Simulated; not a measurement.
# F4V, a composed functional: a self-consistent calculation at fixed positions

Program: an electronic-structure code (development build), plane waves with its own PAW datasets. The cell is a known structure type with other elements put in, then strained and with its atoms displaced. It was generated, and needn't be a real material.

## Input

Lengths are in Å, energies in eV and positions fractional. Keys for the starting density, mixing and convergence are left out.

```yaml
crystal:
  lattice:
    - [3.640341, 0.033417, 0.070027]
    - [0.033417, 3.630949, -0.043941]
    - [0.070027, -0.043941, 3.538655]
  atoms:
    - { symbol: F, position: [0.011921, 0.971894, 0.01293] }
    - { symbol: F, position: [0.503636, 0.499848, 0.000311] }
    - { symbol: F, position: [0.994606, 0.474122, 0.501308] }
    - { symbol: F, position: [0.50502, 0.995659, 0.488679] }
    - { symbol: V, position: [0.501807, 0.500367, 0.493077], spin: 2.0 }
kpoints:
  mp_grid: { grid: [5, 5, 5], shift: [0, 0, 0] }
magnetization:
  spin_polarized: true
scf:
  occupations: { method: methfessel_paxton, width: 0.2011 }
hamiltonian:
  pseudopotentials: { kind: paw }
  xc: { exchange: pbesol, correlation: pbesol, exx: { coeff: 0.063 } }
basis:
  ecutwfc: 420
```

## Result

- Free energy: -6090.5820 eV per cell, -1218.1164 eV per atom (its zero depends on the PAW datasets)
- Energy extrapolated to zero smearing: -6090.5839 eV per cell
- Valence electrons: 41
- k-points at the start of the run: 63
- Spin: collinear
- Total spin moment of the cell: about 1.0 μB

Electrons near each atom are the smooth valence density's integral over a sphere (radii in Å: F 0.96, V 1.40). The spheres may overlap, only waves up to 11 Å⁻¹ are summed, and the values aren't ionic charges. The spin moments are the program's own, from other spheres that don't overlap.

| Atom | Electrons | Spin moment, μB |
|---|---|---|
| F 1 | 6.62 | -0.26 |
| F 2 | 6.83 | -0.02 |
| F 3 | 6.79 | -0.02 |
| F 4 | 6.79 | -0.04 |
| V 5 | 14.43 | 0.95 |

Long-wave Fourier components of the smooth valence density, as the integral over the cell of the density times exp(-iG·r), in electrons:

| h k l | d, Å | Re | Im |
|---|---|---|---|
| 1 0 0 | 3.638 | -8.88 | 0.18 |
| 0 1 0 | 3.630 | -8.88 | 0.28 |
| 0 0 1 | 3.536 | -8.75 | -1.25 |
| 1 1 0 | 2.594 | 7.40 | -0.66 |
| 1 0 1 | 2.587 | 7.26 | -0.36 |
| 0 1 -1 | 2.565 | 7.04 | 1.97 |
| 1 -1 0 | 2.545 | 7.12 | -0.51 |
| 0 1 1 | 2.502 | 7.09 | 1.04 |
| 1 0 -1 | 2.487 | 7.08 | -0.96 |
| 1 -1 1 | 2.111 | 10.5 | -2.20 |
| 1 1 1 | 2.102 | 10.6 | 0.87 |
| 1 1 -1 | 2.082 | 10.5 | 1.55 |
| 1 -1 -1 | 2.023 | 10.2 | -1.46 |
| 2 0 0 | 1.819 | 19.2 | -0.78 |

This state isn't known to be the ground state. A hybrid can settle in a wrong state on a partly filled d or f shell, so these values are doubtful.
